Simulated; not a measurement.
# CaF2, a composed functional: a self-consistent calculation at fixed positions

Program: an electronic-structure code (development build), plane waves with its own PAW datasets. The cell is strained, with displaced atoms. It was generated, and needn't be a real material.

## Input

Lengths are in Å, energies in eV and positions fractional. Keys for the starting density, mixing and convergence are left out.

```yaml
crystal:
  lattice:
    - [4.8e-05, 2.811513, 2.831393]
    - [2.694813, 0.038408, 2.793033]
    - [2.667132, 2.745472, 0.066089]
  atoms:
    - { symbol: Ca, position: [0.519009, 0.508968, 0.493845] }
    - { symbol: F, position: [0.199796, 0.261161, 0.356849] }
    - { symbol: F, position: [0.725701, 0.868253, 0.620254] }
kpoints:
  mp_grid: { grid: [6, 6, 6], shift: [0.0, 0.0, 0.0] }
magnetization:
  spin_polarized: false
scf:
  occupations: { method: fermi_dirac }
  lower_state_search: "off"
hamiltonian:
  pseudopotentials: { kind: paw }
  xc: { exchange: slater, correlation: pbe }
basis:
  ecutwfc: 420
```

## Result

- Free energy: -3325.6698 eV per cell, -1108.5566 eV per atom (its zero depends on the PAW datasets)
- Energy extrapolated to zero smearing: -3325.6698 eV per cell
- Valence electrons: 24
- k-points at the start of the run: 112
- Spin: not polarised

Electrons near each atom are the smooth valence density's integral over a sphere (radii in Å: Ca 1.40, F 0.96). The spheres may overlap, only waves up to 11 Å⁻¹ are summed, and the values aren't ionic charges.

| Atom | Electrons |
|---|---|
| Ca 1 | 8.71 |
| F 2 | 6.69 |
| F 3 | 6.71 |

Long-wave Fourier components of the smooth valence density, as its integral over the cell times exp(-iG·r), in electrons:

| h k l | d, Å | Re | Im |
|---|---|---|---|
| 1 0 0 | 3.201 | -4.99 | 0.91 |
| 1 1 1 | 3.201 | -2.26 | 0.45 |
| 0 1 0 | 3.145 | -2.40 | -1.14 |
| 0 0 1 | 3.102 | -13.4 | -0.78 |
| 1 1 0 | 2.778 | -4.30 | 0.73 |
| 1 0 1 | 2.758 | -2.67 | -2.94 |
| 0 1 1 | 2.681 | -3.82 | 3.03 |
| 2 1 1 | 1.995 | 11.0 | 0.13 |
| 1 2 1 | 1.939 | 9.98 | -4.37 |
| 1 -1 0 | 1.932 | 9.26 | 4.21 |
| 0 1 -1 | 1.921 | 6.53 | -1.98 |
| 1 0 -1 | 1.919 | 8.40 | 0.29 |
| 1 1 2 | 1.912 | 6.97 | -0.43 |
| 2 2 1 | 1.689 | -1.90 | 0.65 |

This state isn't known to be the ground state.
